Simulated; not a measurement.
# Rb2P2Au2, r2SCAN: a self-consistent calculation at fixed positions

Program: an electronic-structure code (development build), plane waves with its own PAW datasets. The cell is a known structure type with other elements put in, then strained and with its atoms displaced. It was generated, and needn't be a real material.

## Input

Lengths are in Å, energies in eV and positions fractional. Keys for the starting density, mixing and convergence are left out.

```yaml
crystal:
  lattice:
    - [4.553535, -0.002447, 0.007861]
    - [-2.278887, 3.910418, -0.014299]
    - [0.017424, -0.026538, 9.974027]
  atoms:
    - { symbol: Rb, position: [0.964871, 0.992214, 0.993165] }
    - { symbol: Rb, position: [0.012891, 0.009951, 0.508443] }
    - { symbol: P, position: [0.334824, 0.679813, 0.756] }
    - { symbol: P, position: [0.658447, 0.339948, 0.247818] }
    - { symbol: Au, position: [0.343206, 0.682132, 0.237856] }
    - { symbol: Au, position: [0.648007, 0.324147, 0.75506] }
kpoints:
  mp_grid: { grid: [5, 5, 2], shift: [0.5, 0.0, 0.0] }
magnetization:
  spin_polarized: false
scf:
  occupations: { method: fermi_dirac }
  lower_state_search: "off"
hamiltonian:
  pseudopotentials: { kind: paw }
  xc: r2scan
basis:
  ecutwfc: 500
```

## Result

- Free energy: -34402.7108 eV per cell, -5733.7851 eV per atom (its zero depends on the PAW datasets)
- Energy extrapolated to zero smearing: -34402.6075 eV per cell
- Valence electrons: 66
- k-points at the start of the run: 26
- Spin: not polarised

Electrons near each atom are the smooth valence density's integral over a sphere (radii in Å: Rb 1.40, P 1.39, Au 1.40). The spheres may overlap, only waves up to 11 Å⁻¹ are summed, and the values aren't ionic charges.

| Atom | Electrons |
|---|---|
| Rb 1 | 7.48 |
| Rb 2 | 7.47 |
| P 3 | 4.28 |
| P 4 | 4.24 |
| Au 5 | 17.77 |
| Au 6 | 17.79 |

Long-wave Fourier components of the smooth valence density, as its integral over the cell times exp(-iG·r), in electrons:

| h k l | d, Å | Re | Im |
|---|---|---|---|
| 0 0 1 | 9.974 | 2.21 | 0.83 |
| 0 0 2 | 4.987 | -25.4 | -1.36 |
| 1 -1 0 | 3.937 | -5.65 | -0.03 |
| 1 0 0 | 3.933 | -8.38 | 0.24 |
| 0 1 0 | 3.909 | -3.88 | 0.34 |
| 1 -1 1 | 3.669 | 18.4 | 2.75 |
| 1 0 1 | 3.659 | -18.9 | 0.92 |
| 1 0 -1 | 3.658 | 16.9 | 1.03 |
| 1 -1 -1 | 3.655 | -20.1 | 0.30 |
| 0 1 -1 | 3.646 | -20.7 | 0.93 |
| 0 1 1 | 3.633 | 19.3 | 1.45 |
| 0 0 3 | 3.325 | -4.36 | 1.06 |
| 1 -1 2 | 3.099 | 24.1 | 1.93 |
| 1 0 2 | 3.089 | 22.0 | 1.33 |

This state isn't known to be the ground state.
